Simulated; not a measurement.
# Fe2O4Ag2, PBE +U: a self-consistent calculation at fixed positions

Program: an electronic-structure code (development build), plane waves with its own PAW datasets. The cell is strained, with displaced atoms. It was generated, and needn't be a real material.

## Input

Lengths are in Å, energies in eV and positions fractional. Keys for the starting density, mixing and convergence are left out.

```yaml
crystal:
  lattice:
    - [1.493274, 2.574061, -0.001556]
    - [-1.524054, 2.591832, -0.004443]
    - [0.011776, -0.014127, 12.346241]
  atoms:
    - { symbol: Fe, position: [0.990425, 0.043988, 0.008649] }
    - { symbol: Fe, position: [0.008082, 0.984915, 0.491849] }
    - { symbol: O, position: [0.328399, 0.351693, 0.09446] }
    - { symbol: O, position: [0.663239, 0.667217, 0.583169] }
    - { symbol: O, position: [0.36174, 0.312569, 0.430682] }
    - { symbol: O, position: [0.675802, 0.704081, 0.913812] }
    - { symbol: Ag, position: [0.34079, 0.352598, 0.251334] }
    - { symbol: Ag, position: [0.635113, 0.682975, 0.749189] }
kpoints:
  mp_grid: { grid: [7, 7, 2], shift: [0.0, 0.5, 0.5] }
magnetization:
  spin_polarized: true
scf:
  occupations: { method: fermi_dirac }
hamiltonian:
  pseudopotentials: { kind: paw }
  xc: pbe
  hubbard:
    projectors: all-electron-ortho-atomic
    sites:
      - { species: Fe, l: d, u_eff: 4.81 }
      - { species: O, l: p, u_eff: 3.91 }
basis:
  ecutwfc: 420
```

## Result

- Free energy: -26398.4081 eV per cell, -3299.8010 eV per atom (its zero depends on the PAW datasets)
- Energy extrapolated to zero smearing: -26398.4047 eV per cell
- Valence electrons: 94
- k-points at the start of the run: 49
- Spin: collinear
- Total spin moment of the cell: about 0.0 μB

Electrons near each atom are the smooth valence density's integral over a sphere (radii in Å: Fe 1.40, O 0.95, Ag 1.40). The spheres may overlap, only waves up to 11 Å⁻¹ are summed, and the values aren't ionic charges. The spin moments are the program's own, from other spheres that don't overlap.

| Atom | Electrons | Spin moment, μB |
|---|---|---|
| Fe 1 | 15.56 | -3.96 |
| Fe 2 | 16.20 | 3.87 |
| O 3 | 5.83 | -0.22 |
| O 4 | 5.76 | 0.28 |
| O 5 | 5.89 | 0.23 |
| O 6 | 5.74 | -0.30 |
| Ag 7 | 18.21 | -0.01 |
| Ag 8 | 18.17 | -0.02 |

Long-wave Fourier components of the smooth valence density, as its integral over the cell times exp(-iG·r), in electrons:

| h k l | d, Å | Re | Im |
|---|---|---|---|
| 0 0 1 | 12.346 | -0.79 | -1.39 |
| 0 0 2 | 6.173 | 5.77 | -0.82 |
| 0 0 3 | 4.115 | -2.18 | -3.69 |
| 0 0 4 | 3.087 | 38.9 | 0.83 |
| 0 1 0 | 2.619 | 1.44 | -0.19 |
| 1 0 0 | 2.592 | -1.59 | -0.54 |
| 1 1 0 | 2.583 | 3.05 | -0.43 |
| 0 1 -1 | 2.563 | 26.0 | -4.19 |
| 0 1 1 | 2.560 | -26.2 | -1.21 |
| 1 0 1 | 2.537 | -23.1 | -1.07 |
| 1 0 -1 | 2.536 | 25.3 | 3.27 |
| 1 1 -1 | 2.529 | -27.4 | 0.32 |
| 1 1 1 | 2.527 | 25.9 | -4.67 |
| 0 0 5 | 2.469 | -2.54 | -5.43 |

This state isn't known to be the ground state.
